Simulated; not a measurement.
# AgO2In, BLYP: a self-consistent calculation at fixed positions

Program: an electronic-structure code (development build), plane waves with its own PAW datasets. The cell matches entry 1509397 of the Crystallography Open Database, at 1.028 times its volume per atom.

## Input

Lengths are in Å, energies in eV and positions fractional. Keys for the starting density, mixing and convergence are left out.

```yaml
crystal:
  lattice:
    - [1.653826, 2.864509, 0.0]
    - [-1.653826, 2.864509, 0.0]
    - [0.0, -1.909673, 6.351878]
  atoms:
    - { symbol: Ag, position: [0.0, 0.0, 0.0] }
    - { symbol: O, position: [0.11, 0.11, 0.33] }
    - { symbol: O, position: [0.89, 0.89, 0.67] }
    - { symbol: In, position: [0.5, 0.5, 0.5] }
kpoints:
  mp_grid: { grid: [6, 6, 3], shift: [0.0, 0.0, 0.0] }
magnetization:
  spin_polarized: false
scf:
  occupations: { method: fermi_dirac }
  lower_state_search: "off"
hamiltonian:
  pseudopotentials: { kind: paw }
  xc: blyp
basis:
  ecutwfc: 420
```

## Result

- Free energy: -14357.6180 eV per cell, -3589.4045 eV per atom (its zero depends on the PAW datasets)
- Energy extrapolated to zero smearing: -14357.6156 eV per cell
- Valence electrons: 44
- k-points at the start of the run: 34
- Spin: not polarised

Electrons near each atom are the smooth valence density's integral over a sphere (radii in Å: Ag 1.40, O 0.95, In 1.40). The spheres may overlap, only waves up to 11 Å⁻¹ are summed, and the values aren't ionic charges.

| Atom | Electrons |
|---|---|
| Ag 1 | 18.07 |
| O 2 | 5.68 |
| O 3 | 5.68 |
| In 4 | 11.62 |

Long-wave Fourier components of the smooth valence density, as its integral over the cell times exp(-iG·r), in electrons:

| h k l | d, Å | Re | Im |
|---|---|---|---|
| 0 0 1 | 6.352 | 0.53 | 0.00 |
| 0 0 2 | 3.176 | 16.1 | 0.00 |
| 1 0 0 | 2.833 | 11.6 | 0.00 |
| 0 1 0 | 2.833 | 11.6 | 0.00 |
| 1 1 -1 | 2.833 | 11.6 | 0.00 |
| 1 0 -1 | 2.743 | 20.3 | 0.00 |
| 0 1 -1 | 2.743 | 20.3 | 0.00 |
| 1 1 0 | 2.743 | 20.3 | 0.00 |
| 0 1 1 | 2.455 | 9.74 | 0.00 |
| 1 0 1 | 2.455 | 9.74 | 0.00 |
| 1 1 -2 | 2.455 | 9.74 | 0.00 |
| 1 0 -2 | 2.290 | -2.67 | 0.00 |
| 0 1 -2 | 2.290 | -2.67 | 0.00 |
| 1 1 1 | 2.290 | -2.67 | 0.00 |

This state isn't known to be the ground state.
